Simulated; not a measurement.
# TeSr, a composed functional: a self-consistent calculation at fixed positions

Program: an electronic-structure code (development build), plane waves with its own PAW datasets. The cell is a crystal's, with a point defect. It was generated, and needn't be a real material.

## Input

Lengths are in Å, energies in eV and positions fractional. Keys for the starting density, mixing and convergence are left out.

```yaml
crystal:
  lattice:
    - [-0.117304, 3.167265, 3.276935]
    - [2.982174, 0.014199, 3.145432]
    - [3.047374, 3.100963, -0.051001]
  atoms:
    - { symbol: Te, position: [0.05628, 0.126936, 0.805511] }
    - { symbol: Sr, position: [0.509879, 0.537199, 0.438672] }
kpoints:
  mp_grid: { grid: [5, 5, 5], shift: [0.0, 0.0, 0.5] }
magnetization:
  spin_polarized: false
scf:
  occupations: { method: cold, width: 0.1646 }
  lower_state_search: "off"
hamiltonian:
  pseudopotentials: { kind: paw }
  xc: { exchange: rpbe, correlation: none }
basis:
  ecutwfc: 420
```

## Result

- Free energy: -10413.6931 eV per cell, -5206.8465 eV per atom (its zero depends on the PAW datasets)
- Energy extrapolated to zero smearing: -10413.6931 eV per cell
- Valence electrons: 26
- k-points at the start of the run: 63
- Spin: not polarised

Electrons near each atom are the smooth valence density's integral over a sphere (radii in Å: Te 1.40, Sr 1.40). The spheres may overlap, only waves up to 11 Å⁻¹ are summed, and the values aren't ionic charges.

| Atom | Electrons |
|---|---|
| Te 1 | 14.43 |
| Sr 2 | 8.19 |

Long-wave Fourier components of the smooth valence density, as its integral over the cell times exp(-iG·r), in electrons:

| h k l | d, Å | Re | Im |
|---|---|---|---|
| 1 0 0 | 3.750 | 4.78 | -3.55 |
| 0 0 1 | 3.647 | -1.50 | 8.28 |
| 1 1 1 | 3.568 | 5.32 | 0.27 |
| 0 1 0 | 3.550 | 2.18 | -6.49 |
| 1 1 0 | 3.232 | 8.92 | -10.7 |
| 1 0 1 | 3.126 | 11.0 | 9.07 |
| 0 1 1 | 3.069 | 13.5 | 4.72 |
| 1 0 -1 | 2.292 | 2.77 | -8.40 |
| 2 1 1 | 2.275 | 9.76 | -1.86 |
| 0 1 -1 | 2.220 | -0.56 | -7.82 |
| 1 -1 0 | 2.208 | 8.92 | 3.38 |
| 1 1 2 | 2.173 | 4.30 | 7.63 |
| 1 2 1 | 2.164 | 7.65 | -4.75 |
| 2 1 0 | 1.983 | -1.78 | -4.97 |

This state isn't known to be the ground state.
